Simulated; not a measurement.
# Hg4Se6Sc2, a composed functional: a self-consistent calculation at fixed positions

Program: an electronic-structure code (development build), plane waves with its own PAW datasets. The cell is a crystal's, with a point defect. It was generated, and needn't be a real material.

## Input

Lengths are in Å, energies in eV and positions fractional. Keys for the starting density, mixing and convergence are left out.

```yaml
crystal:
  lattice:
    - [7.897247, 2.0e-06, -7.1e-05]
    - [1.0e-06, 3.758656, 6.7e-05]
    - [-1.331294, 0.000181, 10.200274]
  atoms:
    - { symbol: Hg, position: [0.057267, 0.295237, 0.636452] }
    - { symbol: Hg, position: [0.958069, 0.77331, 0.355166] }
    - { symbol: Hg, position: [0.739002, 0.223128, 0.014187] }
    - { symbol: Se, position: [0.270371, 0.758564, 0.005029] }
    - { symbol: Sc, position: [0.407064, 0.269482, 0.339285] }
    - { symbol: Sc, position: [0.597551, 0.736188, 0.674733] }
    - { symbol: Se, position: [0.120638, 0.27632, 0.197181] }
    - { symbol: Se, position: [0.870827, 0.774759, 0.790172] }
    - { symbol: Se, position: [0.43925, 0.20426, 0.793733] }
    - { symbol: Hg, position: [0.548995, 0.751475, 0.231626] }
    - { symbol: Se, position: [0.70116, 0.248279, 0.518469] }
    - { symbol: Se, position: [0.302278, 0.774161, 0.481631] }
kpoints:
  mp_grid: { grid: [3, 5, 2], shift: [0.5, 0.0, 0.0] }
magnetization:
  spin_polarized: false
scf:
  occupations: { method: methfessel_paxton, width: 0.0127 }
  lower_state_search: "off"
hamiltonian:
  pseudopotentials: { kind: paw }
  xc: { exchange: { b88: 0.58, slater: 0.42 }, correlation: pbe }
basis:
  ecutwfc: 420
```

## Result

- Free energy: -91466.8753 eV per cell, -7622.2396 eV per atom (its zero depends on the PAW datasets)
- Energy extrapolated to zero smearing: -91466.8751 eV per cell
- Valence electrons: 198
- k-points at the start of the run: 16
- Spin: not polarised

Electrons near each atom are the smooth valence density's integral over a sphere (radii in Å: Hg 1.40, Se 1.40, Sc 1.40). The spheres may overlap, only waves up to 11 Å⁻¹ are summed, and the values aren't ionic charges.

| Atom | Electrons |
|---|---|
| Hg 1 | 18.39 |
| Hg 2 | 18.44 |
| Hg 3 | 18.41 |
| Se 4 | 14.54 |
| Sc 5 | 9.91 |
| Sc 6 | 9.83 |
| Se 7 | 14.82 |
| Se 8 | 14.96 |
| Se 9 | 14.90 |
| Hg 10 | 18.68 |
| Se 11 | 14.99 |
| Se 12 | 15.05 |

Long-wave Fourier components of the smooth valence density, as its integral over the cell times exp(-iG·r), in electrons:

| h k l | d, Å | Re | Im |
|---|---|---|---|
| 0 0 1 | 10.200 | -15.3 | -6.09 |
| 1 0 0 | 7.831 | -4.08 | 2.89 |
| 1 0 -1 | 6.641 | 4.56 | 0.71 |
| 1 0 1 | 5.856 | -19.0 | 5.71 |
| 0 0 2 | 5.100 | -9.30 | -1.77 |
| 1 0 -2 | 4.551 | 0.24 | 4.72 |
| 1 0 2 | 4.041 | -0.77 | -4.75 |
| 2 0 0 | 3.915 | 3.85 | -0.79 |
| 2 0 -1 | 3.825 | -7.01 | 7.28 |
| 0 1 0 | 3.759 | 5.11 | 0.97 |
| 0 1 1 | 3.527 | 17.1 | -1.49 |
| 0 1 -1 | 3.527 | -9.30 | -5.38 |
| 2 0 1 | 3.507 | -32.3 | -2.18 |
| 0 0 3 | 3.400 | 9.78 | -2.03 |

This state isn't known to be the ground state.
